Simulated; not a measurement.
# P2Sr2Ag2, PBE: a self-consistent calculation at fixed positions

Program: an electronic-structure code (development build), plane waves with its own PAW datasets. The cell is a slab in vacuum. It was generated, and needn't be a real material.

## Input

Lengths are in Å, energies in eV and positions fractional. Keys for the starting density, mixing and convergence are left out.

```yaml
crystal:
  lattice:
    - [7.520484, 0.0, 0.0]
    - [-3.885646, -8.486378, 0.0]
    - [0.0, 0.0, 20.03211507]
  atoms:
    - { symbol: P, position: [0.971445, 0.201712, 0.50740745] }
    - { symbol: P, position: [0.395627, 0.750921, 0.45706748] }
    - { symbol: Sr, position: [0.195803, 0.984705, 0.47832951] }
    - { symbol: Sr, position: [0.447587, 0.434829, 0.54293252] }
    - { symbol: Ag, position: [0.738026, 0.705849, 0.4643744] }
    - { symbol: Ag, position: [0.640927, 0.216449, 0.52584561] }
kpoints:
  mp_grid: { grid: [3, 2, 1], shift: [0.5, 0.0, 0.0] }
magnetization:
  spin_polarized: false
scf:
  occupations: { method: fermi_dirac }
hamiltonian:
  pseudopotentials: { kind: paw }
  xc: pbe
basis:
  ecutwfc: 420
```

## Result

- Free energy: -23776.2069 eV per cell, -3962.7011 eV per atom (its zero depends on the PAW datasets)
- Energy extrapolated to zero smearing: -23776.0384 eV per cell
- Valence electrons: 68
- k-points at the start of the run: 4
- Spin: not polarised

Electrons near each atom are the smooth valence density's integral over a sphere (radii in Å: P 1.39, Sr 1.40, Ag 1.40). The spheres may overlap, only waves up to 11 Å⁻¹ are summed, and the values aren't ionic charges.

| Atom | Electrons |
|---|---|
| P 1 | 4.06 |
| P 2 | 3.97 |
| Sr 3 | 7.95 |
| Sr 4 | 7.96 |
| Ag 5 | 17.91 |
| Ag 6 | 17.97 |

Long-wave Fourier components of the smooth valence density, as the integral over the cell of the density times exp(-iG·r), in electrons:

| h k l | d, Å | Re | Im |
|---|---|---|---|
| 0 0 1 | 20.032 | -65.6 | -1.05 |
| 0 0 2 | 10.016 | 58.9 | 1.90 |
| 0 1 0 | 8.486 | 0.96 | -2.78 |
| 0 1 1 | 7.814 | 7.88 | 1.71 |
| 0 1 -1 | 7.814 | -10.2 | 4.24 |
| 1 -1 0 | 6.913 | 9.25 | -12.1 |
| 1 0 0 | 6.838 | -16.4 | 18.9 |
| 0 0 3 | 6.677 | -49.1 | -2.41 |
| 1 -1 1 | 6.535 | -8.33 | 8.17 |
| 1 -1 -1 | 6.535 | -9.15 | 15.6 |
| 0 1 2 | 6.475 | -15.2 | -1.18 |
| 0 1 -2 | 6.475 | 18.7 | -5.78 |
| 1 0 1 | 6.471 | 16.3 | -21.1 |
| 1 0 -1 | 6.471 | 15.1 | -15.8 |

This state isn't known to be the ground state.
